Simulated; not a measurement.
# BaPdO3, BLYP with spin-orbit coupling: a self-consistent calculation at fixed positions

Program: an electronic-structure code (development build), plane waves with its own PAW datasets. The cell is a crystal's, with a point defect. It was generated, and needn't be a real material.

## Input

Lengths are in Å, energies in eV and positions fractional. Keys for the starting density, mixing and convergence are left out.

```yaml
crystal:
  lattice:
    - [0.009334, 0.035257, 3.75136]
    - [-0.035846, -3.956718, -0.037498]
    - [6.469408, 2.019309, -1.840708]
  atoms:
    - { symbol: Ba, position: [0.395897, 0.404655, 0.714278] }
    - { symbol: Pd, position: [0.027032, 0.967486, 0.991299], spin: 1, spin_axis: [0.92121, 0.28754, -0.26211] }
    - { symbol: O, position: [0.032393, 0.486865, 0.005229] }
    - { symbol: O, position: [0.164964, 0.113096, 0.297645] }
    - { symbol: O, position: [0.796279, 0.876328, 0.722512] }
kpoints:
  mp_grid: { grid: [5, 5, 3], shift: [0.5, 0.0, 0.0] }
magnetization:
  noncollinear: true
  spin_orbit: true
scf:
  occupations: { method: gaussian, width: 0.1337 }
hamiltonian:
  pseudopotentials: { kind: paw_fr }
  xc: blyp
basis:
  ecutwfc: 420
```

## Result

- Free energy: -14667.9939 eV per cell, -2933.5988 eV per atom (its zero depends on the PAW datasets)
- Energy extrapolated to zero smearing: -14667.9781 eV per cell
- Valence electrons: 46
- k-points at the start of the run: 75
- Spin: spinor wavefunctions
- Total spin moment of the cell: about (0.1, 1.9, 0.4) μB

Electrons near each atom are the smooth valence density's integral over a sphere (radii in Å: Ba 1.40, Pd 1.40, O 0.95). The spheres may overlap, only waves up to 11 Å⁻¹ are summed, and the values aren't ionic charges. The spin moments are the program's own, under a smooth weight round each atom that overlaps its neighbours', so an atom can show some of a neighbour's spin and they needn't add up to the total.

| Atom | Electrons | Spin moment (x, y, z), μB |
|---|---|---|
| Ba 1 | 7.50 | 0.00, 0.02, 0.00 |
| Pd 2 | 17.98 | 0.04, 0.54, 0.10 |
| O 3 | 5.65 | 0.02, 0.28, 0.05 |
| O 4 | 5.39 | 0.06, 0.83, 0.16 |
| O 5 | 5.76 | 0.03, 0.28, 0.05 |

Long-wave Fourier components of the smooth valence density, as its integral over the cell times exp(-iG·r), in electrons:

| h k l | d, Å | Re | Im |
|---|---|---|---|
| 0 0 1 | 6.455 | 17.4 | 8.21 |
| 0 1 -1 | 3.801 | 11.2 | 6.37 |
| 0 1 0 | 3.763 | 11.2 | -0.11 |
| 1 0 0 | 3.607 | 17.8 | -5.42 |
| 1 0 -1 | 3.597 | 23.2 | 1.85 |
| 0 0 2 | 3.228 | 4.79 | 0.39 |
| 0 1 -2 | 2.939 | 1.89 | -0.45 |
| 0 1 1 | 2.886 | 1.55 | 0.78 |
| 1 0 1 | 2.834 | 8.97 | -4.68 |
| 1 0 -2 | 2.821 | 11.3 | -4.71 |
| 1 -1 0 | 2.748 | 16.4 | -1.80 |
| 1 1 -1 | 2.697 | 16.7 | 0.52 |
| 1 -1 1 | 2.543 | 0.17 | 0.42 |
| 1 -1 -1 | 2.514 | 6.01 | -5.35 |

This state isn't known to be the ground state.
